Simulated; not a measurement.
# PbPdY, PBE0: a self-consistent calculation at fixed positions

Program: an electronic-structure code (development build), plane waves with its own PAW datasets. The cell is a known structure type with other elements put in, at an estimated volume. It was generated, and needn't be a real material.

## Input

Lengths are in Å, energies in eV and positions fractional. Keys for the starting density, mixing and convergence are left out.

```yaml
crystal:
  lattice:
    - [0.0, 3.324066, 3.324066]
    - [3.324066, 0.0, 3.324066]
    - [3.324066, 3.324066, 0.0]
  atoms:
    - { symbol: Pb, position: [0.0, 0.0, 0.0] }
    - { symbol: Pd, position: [0.25, 0.25, 0.25] }
    - { symbol: "Y", position: [0.5, 0.5, 0.5] }
kpoints:
  mp_grid: { grid: [3, 3, 3], shift: [0, 0, 0] }
magnetization:
  spin_polarized: false
scf:
  occupations: { method: fermi_dirac }
hamiltonian:
  pseudopotentials: { kind: paw }
  xc: pbe0
basis:
  ecutwfc: 420
```

## Result

The hybrid ran on the mesh above. Its free energy and density were then corrected to a 5×5×5 mesh, by adding the change that a PBE run showed between the two meshes.

- Free energy: -22735.0239 eV per cell, -7578.3413 eV per atom (its zero depends on the PAW datasets)
- Valence electrons: 43
- k-points at the start of the run: 4
- Spin: not polarised

Electrons near each atom are the smooth valence density's integral over a sphere (radii in Å: Pb 1.40, Pd 1.40, Y 1.40). The spheres may overlap, only waves up to 11 Å⁻¹ are summed, and the values aren't ionic charges.

| Atom | Electrons |
|---|---|
| Pb 1 | 12.18 |
| Pd 2 | 17.48 |
| Y 3 | 8.81 |

Long-wave Fourier components of the smooth valence density, as the integral over the cell of the density times exp(-iG·r), in electrons:

| h k l | d, Å | Re | Im |
|---|---|---|---|
| 0 1 0 | 3.838 | 2.74 | -13.7 |
| 1 0 0 | 3.838 | 2.74 | -13.7 |
| 0 0 1 | 3.838 | 2.74 | -13.7 |
| 1 1 1 | 3.838 | 2.74 | 13.7 |
| 1 1 0 | 3.324 | 1.45 | 0.00 |
| 0 1 1 | 3.324 | 1.45 | 0.00 |
| 1 0 1 | 3.324 | 1.45 | 0.00 |
| 1 -1 0 | 2.350 | 18.4 | 0.00 |
| 0 1 -1 | 2.350 | 18.4 | 0.00 |
| 1 0 -1 | 2.350 | 18.4 | 0.00 |
| 1 2 1 | 2.350 | 18.4 | 0.00 |
| 2 1 1 | 2.350 | 18.4 | 0.00 |
| 1 1 2 | 2.350 | 18.4 | 0.00 |
| 0 2 1 | 2.005 | 1.39 | 7.34 |

This state isn't known to be the ground state.
